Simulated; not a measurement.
# Pb2Cl6Cs2, PBE: a self-consistent calculation at fixed positions

Program: an electronic-structure code (development build), plane waves with its own PAW datasets. The cell is disordered. It was generated, and needn't be a real material.

## Input

Lengths are in Å, energies in eV and positions fractional. Keys for the starting density, mixing and convergence are left out.

```yaml
crystal:
  lattice:
    - [7.102875, 0.268435, 0.911742]
    - [1.105041, 7.208835, -0.746114]
    - [-0.443455, -1.2681, 6.648972]
  atoms:
    - { symbol: Pb, position: [0.9815, 0.680907, 0.386123] }
    - { symbol: Pb, position: [0.427147, 0.481983, 0.559709] }
    - { symbol: Cl, position: [0.704855, 0.473434, 0.193368] }
    - { symbol: Cl, position: [0.136288, 0.843612, 0.07081] }
    - { symbol: Cl, position: [0.43304, 0.438892, 0.957262] }
    - { symbol: Cl, position: [0.022296, 0.591459, 0.769806] }
    - { symbol: Cl, position: [0.370388, 0.692852, 0.275997] }
    - { symbol: Cl, position: [0.751358, 0.248076, 0.793122] }
    - { symbol: Cs, position: [0.229132, 0.072374, 0.700769] }
    - { symbol: Cs, position: [0.64242, 0.000331, 0.149715] }
kpoints:
  mp_grid: { grid: [3, 3, 3], shift: [0.0, 0.5, 0.5] }
magnetization:
  spin_polarized: false
scf:
  occupations: { method: fermi_dirac }
  lower_state_search: "off"
hamiltonian:
  pseudopotentials: { kind: paw }
  xc: pbe
basis:
  ecutwfc: 420
```

## Result

- Free energy: -41636.1675 eV per cell, -4163.6168 eV per atom (its zero depends on the PAW datasets)
- Energy extrapolated to zero smearing: -41636.1015 eV per cell
- Valence electrons: 88
- k-points at the start of the run: 14
- Spin: not polarised

Electrons near each atom are the smooth valence density's integral over a sphere (radii in Å: Pb 1.40, Cl 1.28, Cs 1.40). The spheres may overlap, only waves up to 11 Å⁻¹ are summed, and the values aren't ionic charges.

| Atom | Electrons |
|---|---|
| Pb 1 | 11.80 |
| Pb 2 | 11.83 |
| Cl 3 | 6.22 |
| Cl 4 | 6.24 |
| Cl 5 | 6.28 |
| Cl 6 | 6.16 |
| Cl 7 | 6.30 |
| Cl 8 | 6.19 |
| Cs 9 | 6.70 |
| Cs 10 | 6.68 |

Long-wave Fourier components of the smooth valence density, as its integral over the cell times exp(-iG·r), in electrons:

| h k l | d, Å | Re | Im |
|---|---|---|---|
| 1 0 0 | 7.015 | -3.52 | -5.83 |
| 0 1 0 | 6.870 | -19.4 | 11.1 |
| 0 0 1 | 6.445 | -3.01 | -3.09 |
| 0 1 -1 | 5.647 | -8.02 | -4.84 |
| 1 1 0 | 5.480 | 16.9 | 15.6 |
| 1 0 1 | 5.030 | 4.75 | 6.74 |
| 1 1 -1 | 4.548 | 2.64 | -4.86 |
| 1 0 -1 | 4.505 | -8.13 | 4.55 |
| 1 -1 0 | 4.485 | -1.93 | -14.0 |
| 1 -1 1 | 4.263 | -7.28 | 5.19 |
| 0 1 1 | 4.111 | 26.1 | -5.94 |
| 1 1 1 | 3.881 | 3.88 | -3.56 |
| 0 2 -1 | 3.513 | -0.96 | 6.64 |
| 2 0 0 | 3.507 | 7.03 | 3.90 |

This state isn't known to be the ground state.
